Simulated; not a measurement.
# In3S4, PBE: a self-consistent calculation at fixed positions

Program: an electronic-structure code (development build), plane waves with its own PAW datasets. The cell is a crystal's, with a point defect. It was generated, and needn't be a real material.

## Input

Lengths are in Å, energies in eV and positions fractional. Keys for the starting density, mixing and convergence are left out.

```yaml
crystal:
  lattice:
    - [3.856202, 0.004102, 0.002106]
    - [0.011434, 10.774624, -0.021072]
    - [-0.057004, -0.007608, 3.85753]
  atoms:
    - { symbol: In, position: [0.023883, 0.113489, 0.997414] }
    - { symbol: In, position: [0.525957, 0.592536, 0.590536] }
    - { symbol: In, position: [0.884324, 0.871736, 0.966223] }
    - { symbol: S, position: [0.00812, 0.354279, 0.030682] }
    - { symbol: S, position: [0.462871, 0.861256, 0.53245] }
    - { symbol: S, position: [0.905968, 0.647574, 0.999336] }
    - { symbol: S, position: [0.510431, 0.138089, 0.445257] }
kpoints:
  mp_grid: { grid: [5, 2, 5], shift: [0.0, 0.5, 0.0] }
magnetization:
  spin_polarized: false
scf:
  occupations: { method: fermi_dirac }
  lower_state_search: "off"
hamiltonian:
  pseudopotentials: { kind: paw }
  xc: pbe
basis:
  ecutwfc: 420
```

## Result

- Free energy: -20400.7565 eV per cell, -2914.3938 eV per atom (its zero depends on the PAW datasets)
- Energy extrapolated to zero smearing: -20400.6630 eV per cell
- Valence electrons: 63
- k-points at the start of the run: 25
- Spin: not polarised

Electrons near each atom are the smooth valence density's integral over a sphere (radii in Å: In 1.40, S 1.32). The spheres may overlap, only waves up to 11 Å⁻¹ are summed, and the values aren't ionic charges.

| Atom | Electrons |
|---|---|
| In 1 | 11.47 |
| In 2 | 11.44 |
| In 3 | 11.66 |
| S 4 | 4.96 |
| S 5 | 5.38 |
| S 6 | 5.50 |
| S 7 | 5.21 |

Long-wave Fourier components of the smooth valence density, as its integral over the cell times exp(-iG·r), in electrons:

| h k l | d, Å | Re | Im |
|---|---|---|---|
| 0 1 0 | 10.774 | 8.00 | 7.55 |
| 0 2 0 | 5.387 | 1.20 | -9.44 |
| 0 0 1 | 3.857 | 10.4 | 5.73 |
| 1 0 0 | 3.856 | 6.20 | 7.36 |
| 0 1 -1 | 3.636 | 16.0 | -1.13 |
| 1 1 0 | 3.633 | 3.31 | -5.53 |
| 1 -1 0 | 3.628 | 16.7 | 6.45 |
| 0 1 1 | 3.627 | 4.45 | -5.99 |
| 0 3 0 | 3.591 | -8.90 | 6.74 |
| 0 2 -1 | 3.142 | -3.61 | 3.94 |
| 1 2 0 | 3.139 | -5.17 | 5.48 |
| 1 -2 0 | 3.132 | 0.21 | -5.95 |
| 0 2 1 | 3.131 | -0.93 | 7.41 |
| 1 0 -1 | 2.747 | 27.4 | 6.63 |

This state isn't known to be the ground state.
